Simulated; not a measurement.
# NaGe2Au2, PBE: a self-consistent calculation at fixed positions

Program: an electronic-structure code (development build), plane waves with its own PAW datasets. The cell is a crystal's, with a point defect. It was generated, and needn't be a real material.

## Input

Lengths are in Å, energies in eV and positions fractional. Keys for the starting density, mixing and convergence are left out.

```yaml
crystal:
  lattice:
    - [-2.227759, 3.666041, 3.844345]
    - [4.511486, -0.049437, 0.080376]
    - [2.14684, 3.420628, -3.655993]
  atoms:
    - { symbol: Na, position: [0.215104, 0.723577, 0.791224] }
    - { symbol: Ge, position: [0.657487, 0.317984, 0.980699] }
    - { symbol: Ge, position: [0.97868, 0.335978, 0.328956] }
    - { symbol: Au, position: [0.2194, 0.012759, 0.20754] }
    - { symbol: Au, position: [0.822361, 0.002818, 0.79741] }
kpoints:
  mp_grid: { grid: [4, 5, 4], shift: [0.0, 0.0, 0.0] }
magnetization:
  spin_polarized: false
scf:
  occupations: { method: tetrahedron }
  lower_state_search: "off"
hamiltonian:
  pseudopotentials: { kind: paw }
  xc: pbe
basis:
  ecutwfc: 420
```

## Result

- Free energy: -36375.2175 eV per cell, -7275.0435 eV per atom (its zero depends on the PAW datasets)
- Valence electrons: 75
- k-points at the start of the run: 42
- Spin: not polarised

Electrons near each atom are the smooth valence density's integral over a sphere (radii in Å: Na 1.40, Ge 1.40, Au 1.40). The spheres may overlap, only waves up to 11 Å⁻¹ are summed, and the values aren't ionic charges.

| Atom | Electrons |
|---|---|
| Na 1 | 8.33 |
| Ge 2 | 12.93 |
| Ge 3 | 12.90 |
| Au 4 | 17.83 |
| Au 5 | 17.90 |

Long-wave Fourier components of the smooth valence density, as its integral over the cell times exp(-iG·r), in electrons:

| h k l | d, Å | Re | Im |
|---|---|---|---|
| 1 0 0 | 5.312 | 17.2 | 2.73 |
| 0 0 1 | 5.038 | 17.0 | -1.69 |
| 0 1 0 | 3.938 | 16.9 | -13.6 |
| 1 -1 0 | 3.844 | -10.2 | -1.91 |
| 1 -1 -1 | 3.812 | 14.4 | -13.4 |
| 1 0 -1 | 3.784 | 10.0 | 11.9 |
| 0 1 1 | 3.762 | -9.04 | -0.80 |
| 1 0 1 | 3.539 | -25.0 | 1.11 |
| 1 1 0 | 2.750 | 17.5 | -5.74 |
| 0 1 -1 | 2.700 | 16.6 | -5.77 |
| 2 -1 -1 | 2.693 | 20.0 | -8.04 |
| 2 -1 0 | 2.656 | -15.1 | 15.8 |
| 2 0 0 | 2.656 | -16.6 | -4.25 |
| 1 1 1 | 2.641 | -14.7 | 18.9 |

This state isn't known to be the ground state.
